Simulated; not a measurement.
# Co4Tb2B4, PBE +U: a self-consistent calculation at fixed positions

Program: an electronic-structure code (development build), plane waves with its own PAW datasets. The cell matches entry 1511007 of the Crystallography Open Database, at 0.961 times its volume per atom.

## Input

Lengths are in Å, energies in eV and positions fractional. Keys for the starting density, mixing and convergence are left out.

```yaml
crystal:
  lattice:
    - [0.0, 0.0, 9.29491304]
    - [3.51013968, 0.0, 0.0]
    - [0.0, 3.51013968, 0.0]
  atoms:
    - { symbol: Co, position: [0.25, 0.0, 0.5], spin: 3.0 }
    - { symbol: Co, position: [0.75, 0.5, 0.0], spin: 3.0 }
    - { symbol: Co, position: [0.25, 0.5, 0.0], spin: 3.0 }
    - { symbol: Co, position: [0.75, 0.0, 0.5], spin: 3.0 }
    - { symbol: Tb, position: [0.0, 0.0, 0.0], spin: 6.0 }
    - { symbol: Tb, position: [0.5, 0.5, 0.5], spin: 6.0 }
    - { symbol: B, position: [0.375, 0.0, 0.0] }
    - { symbol: B, position: [0.875, 0.5, 0.5] }
    - { symbol: B, position: [0.125, 0.5, 0.5] }
    - { symbol: B, position: [0.625, 0.0, 0.0] }
kpoints:
  mp_grid: { grid: [2, 5, 5], shift: [0.0, 0.0, 0.0] }
magnetization:
  spin_polarized: true
scf:
  occupations: { method: fermi_dirac, width: 0.0413 }
hamiltonian:
  pseudopotentials: { kind: paw }
  xc: pbe
  hubbard:
    projectors: all-electron-ortho-atomic
    sites:
      - { species: Co, l: d, u_eff: 2.35 }
      - { species: Tb, l: f, u_eff: 6.77 }
basis:
  ecutwfc: 420
```

## Result

- Free energy: -41011.7906 eV per cell, -4101.1791 eV per atom (its zero depends on the PAW datasets)
- Energy extrapolated to zero smearing: -41011.7818 eV per cell
- Valence electrons: 118
- k-points at the start of the run: 26 (the crystal's symmetry wasn't imposed)
- Spin: collinear
- Total spin moment of the cell: about 12.1 μB

Electrons near each atom are the smooth valence density's integral over a sphere (radii in Å: Co 1.39, Tb 1.40, B 1.15). The spheres may overlap, only waves up to 11 Å⁻¹ are summed, and the values aren't ionic charges. The spin moments are the program's own, from other spheres that don't overlap.

| Atom | Electrons | Spin moment, μB |
|---|---|---|
| Co 1 | 17.36 | -0.03 |
| Co 2 | 17.36 | -0.09 |
| Co 3 | 17.36 | -0.09 |
| Co 4 | 17.36 | -0.03 |
| Tb 5 | 16.82 | 6.04 |
| Tb 6 | 16.82 | 6.04 |
| B 7 | 2.88 | 0.00 |
| B 8 | 2.88 | 0.00 |
| B 9 | 2.88 | 0.00 |
| B 10 | 2.88 | 0.00 |

Long-wave Fourier components of the smooth valence density, as its integral over the cell times exp(-iG·r), in electrons:

| h k l | d, Å | Re | Im |
|---|---|---|---|
| 2 0 0 | 4.647 | -29.7 | 0.00 |
| 1 0 1 | 3.284 | 20.2 | 0.00 |
| 1 0 -1 | 3.284 | 20.2 | 0.00 |
| 1 1 0 | 3.284 | 20.2 | 0.00 |
| 1 -1 0 | 3.284 | 20.2 | 0.00 |
| 0 1 1 | 2.482 | -21.9 | 0.00 |
| 0 1 -1 | 2.482 | -21.9 | 0.00 |
| 4 0 0 | 2.324 | 57.8 | 0.00 |
| 3 0 1 | 2.323 | 20.4 | 0.00 |
| 3 0 -1 | 2.323 | 20.4 | 0.00 |
| 3 1 0 | 2.323 | 20.4 | 0.00 |
| 3 -1 0 | 2.323 | 20.4 | 0.00 |
| 2 1 1 | 2.189 | 58.1 | 0.00 |
| 2 1 -1 | 2.189 | 58.1 | 0.00 |

This state isn't known to be the ground state. An open f shell has many self-consistent states, and a run often ends in a higher one.
